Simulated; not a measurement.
# Ce12Mn6N18, PBE: a self-consistent calculation at fixed positions

Program: an electronic-structure code (development build), plane waves with its own PAW datasets. The cell is a slab in vacuum. It was generated, and needn't be a real material.

## Input

Lengths are in Å, energies in eV and positions fractional. Keys for the starting density, mixing and convergence are left out.

```yaml
crystal:
  lattice:
    - [3.668021, 0.0, 0.0]
    - [0.01827, -3.334071, 0.0]
    - [0.0, 0.0, 51.16156773]
  atoms:
    - { symbol: Ce, position: [0.282208, 0.693096, 0.23969487] }
    - { symbol: Ce, position: [0.830695, 0.103441, 0.35787121] }
    - { symbol: Ce, position: [0.37051, 0.520952, 0.47504801] }
    - { symbol: Ce, position: [0.921176, 0.951048, 0.59332192] }
    - { symbol: Ce, position: [0.477662, 0.358592, 0.71116324] }
    - { symbol: Ce, position: [0.022946, 0.790602, 0.82988631] }
    - { symbol: Ce, position: [0.26018, 0.737662, 0.17046713] }
    - { symbol: Ce, position: [0.809427, 0.139996, 0.28839405] }
    - { symbol: Ce, position: [0.349018, 0.570043, 0.40594268] }
    - { symbol: Ce, position: [0.907612, 0.990371, 0.52472097] }
    - { symbol: Ce, position: [0.437682, 0.409611, 0.64282553] }
    - { symbol: Ce, position: [0.975825, 0.845993, 0.76041466] }
    - { symbol: Mn, position: [0.765671, 0.200518, 0.2058822] }
    - { symbol: Mn, position: [0.33202, 0.646085, 0.32276263] }
    - { symbol: Mn, position: [0.868254, 0.055146, 0.43973694] }
    - { symbol: Mn, position: [0.414288, 0.475972, 0.5590104] }
    - { symbol: Mn, position: [0.954529, 0.897611, 0.67780434] }
    - { symbol: Mn, position: [0.503292, 0.322049, 0.79521215] }
    - { symbol: "N", position: [0.272431, 0.224861, 0.20498574] }
    - { symbol: "N", position: [0.823863, 0.6204, 0.32350723] }
    - { symbol: "N", position: [0.36587, 0.061629, 0.44172316] }
    - { symbol: "N", position: [0.905167, 0.472441, 0.55904262] }
    - { symbol: "N", position: [0.450602, 0.894662, 0.67680939] }
    - { symbol: "N", position: [0.001977, 0.326706, 0.79554073] }
    - { symbol: "N", position: [0.765152, 0.238804, 0.16614034] }
    - { symbol: "N", position: [0.306775, 0.660903, 0.28414549] }
    - { symbol: "N", position: [0.862279, 0.06822, 0.40278756] }
    - { symbol: "N", position: [0.400785, 0.502887, 0.52031595] }
    - { symbol: "N", position: [0.937873, 0.923069, 0.63847481] }
    - { symbol: "N", position: [0.490181, 0.34451, 0.75704785] }
    - { symbol: "N", position: [0.799553, 0.192977, 0.24389832] }
    - { symbol: "N", position: [0.338314, 0.599301, 0.36133559] }
    - { symbol: "N", position: [0.879752, 0.027566, 0.48065507] }
    - { symbol: "N", position: [0.426291, 0.436485, 0.59838687] }
    - { symbol: "N", position: [0.964149, 0.877088, 0.71652364] }
    - { symbol: "N", position: [0.523957, 0.295105, 0.83385967] }
kpoints:
  mp_grid: { grid: [5, 5, 1], shift: [0.5, 0.0, 0.0] }
magnetization:
  spin_polarized: false
scf:
  occupations: { method: cold, width: 0.0531 }
  lower_state_search: "off"
hamiltonian:
  pseudopotentials: { kind: paw }
  xc: pbe
efield:
  axis: 3
  dipole_correction: true
basis:
  ecutwfc: 420
```

## Result

- Free energy: -109251.7070 eV per cell, -3034.7696 eV per atom (its zero depends on the PAW datasets)
- Energy extrapolated to zero smearing: -109251.7077 eV per cell
- Valence electrons: 324
- k-points at the start of the run: 13
- Spin: not polarised

Electrons near each atom are the smooth valence density's integral over a sphere (radii in Å: Ce 1.40, Mn 1.40, N 1.02). The spheres may overlap, only waves up to 11 Å⁻¹ are summed, and the values aren't ionic charges.

| Atom | Electrons |
|---|---|
| Ce 1 | 9.65 |
| Ce 2 | 9.64 |
| Ce 3 | 9.63 |
| Ce 4 | 9.63 |
| Ce 5 | 9.63 |
| Ce 6 | 9.52 |
| Ce 7 | 9.51 |
| Ce 8 | 9.63 |
| Ce 9 | 9.64 |
| Ce 10 | 9.65 |
| Ce 11 | 9.64 |
| Ce 12 | 9.64 |
| Mn 13 | 15.80 |
| Mn 14 | 15.82 |
| Mn 15 | 15.84 |
| Mn 16 | 15.80 |
| Mn 17 | 15.81 |
| Mn 18 | 15.85 |
| N 19 | 5.11 |
| N 20 | 5.10 |
| N 21 | 5.11 |
| N 22 | 5.12 |
| N 23 | 5.13 |
| N 24 | 5.11 |
| N 25 | 4.79 |
| N 26 | 4.93 |
| N 27 | 4.97 |
| N 28 | 4.92 |
| N 29 | 4.91 |
| N 30 | 4.92 |
| N 31 | 4.95 |
| N 32 | 4.93 |
| N 33 | 4.89 |
| N 34 | 4.92 |
| N 35 | 4.94 |
| N 36 | 4.82 |

Long-wave Fourier components of the smooth valence density, as its integral over the cell times exp(-iG·r), in electrons:

| h k l | d, Å | Re | Im |
|---|---|---|---|
| 0 0 1 | 51.162 | -116 | -0.08 |
| 0 0 2 | 25.581 | -72.1 | 0.51 |
| 0 0 3 | 17.054 | -18.9 | 0.00 |
| 0 0 4 | 12.790 | 20.0 | -0.13 |
| 0 0 5 | 10.232 | 34.2 | -0.28 |
| 0 0 6 | 8.527 | 21.9 | -0.98 |
| 0 0 7 | 7.309 | -4.15 | 1.79 |
| 0 0 8 | 6.395 | -58.5 | -0.24 |
| 0 0 9 | 5.685 | 27.9 | -0.18 |
| 0 0 10 | 5.116 | 1.01 | -1.07 |
| 0 0 11 | 4.651 | 0.42 | 0.78 |
| 0 0 12 | 4.263 | 4.92 | 0.09 |
| 0 0 13 | 3.936 | 3.42 | 0.18 |
| 1 0 0 | 3.668 | -2.10 | 3.06 |

This state isn't known to be the ground state.
